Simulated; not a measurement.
# MgB2, LDA: a self-consistent calculation at fixed positions

Program: an electronic-structure code (development build), plane waves with its own PAW datasets. The cell is a known structure type with other elements put in, at an estimated volume, with no exact symmetry. It was generated, and needn't be a real material.

## Input

Lengths are in Å, energies in eV and positions fractional. Keys for the starting density, mixing and convergence are left out.

```yaml
crystal:
  lattice:
    - [3.13140121, -0.08688823, 0.00121781]
    - [-1.64094787, 2.78166394, 0.03629898]
    - [0.00139094, 0.04866805, 3.45301894]
  atoms:
    - { symbol: Mg, position: [0.972739, 0.013536, 0.992277] }
    - { symbol: B, position: [0.334581, 0.665362, 0.4937] }
    - { symbol: B, position: [0.664834, 0.34545, 0.500526] }
kpoints:
  mp_grid: { grid: [7, 7, 5], shift: [0.5, 0.0, 0.0] }
magnetization:
  spin_polarized: false
scf:
  occupations: { method: fermi_dirac }
  lower_state_search: "off"
hamiltonian:
  pseudopotentials: { kind: paw }
  xc: lda
basis:
  ecutwfc: 420
```

## Result

- Free energy: -2201.4320 eV per cell, -733.8107 eV per atom (its zero depends on the PAW datasets)
- Energy extrapolated to zero smearing: -2201.4213 eV per cell
- Valence electrons: 16
- k-points at the start of the run: 123
- Spin: not polarised

Electrons near each atom are the smooth valence density's integral over a sphere (radii in Å: Mg 1.40, B 1.15). The spheres may overlap, only waves up to 11 Å⁻¹ are summed, and the values aren't ionic charges.

| Atom | Electrons |
|---|---|
| Mg 1 | 9.33 |
| B 2 | 3.10 |
| B 3 | 3.08 |

Long-wave Fourier components of the smooth valence density, as its integral over the cell times exp(-iG·r), in electrons:

| h k l | d, Å | Re | Im |
|---|---|---|---|
| 0 0 1 | 3.452 | 4.06 | 0.31 |
| 1 -1 0 | 2.782 | 5.51 | 1.72 |
| 0 1 0 | 2.734 | 5.46 | -0.54 |
| 1 0 0 | 2.653 | 5.46 | 1.15 |
| 1 -1 -1 | 2.179 | 6.52 | 1.26 |
| 0 1 1 | 2.173 | 6.81 | -0.23 |
| 1 -1 1 | 2.153 | 6.35 | 1.83 |
| 1 0 1 | 2.119 | 6.41 | 1.31 |
| 0 1 -1 | 2.115 | 6.54 | -0.82 |
| 1 0 -1 | 2.088 | 6.47 | 0.71 |
| 0 0 2 | 1.726 | 5.70 | 0.52 |
| 1 -2 0 | 1.614 | 4.75 | 1.65 |
| 2 -1 0 | 1.564 | 4.36 | 1.97 |
| 1 1 0 | 1.538 | 4.72 | 0.40 |

This state isn't known to be the ground state.
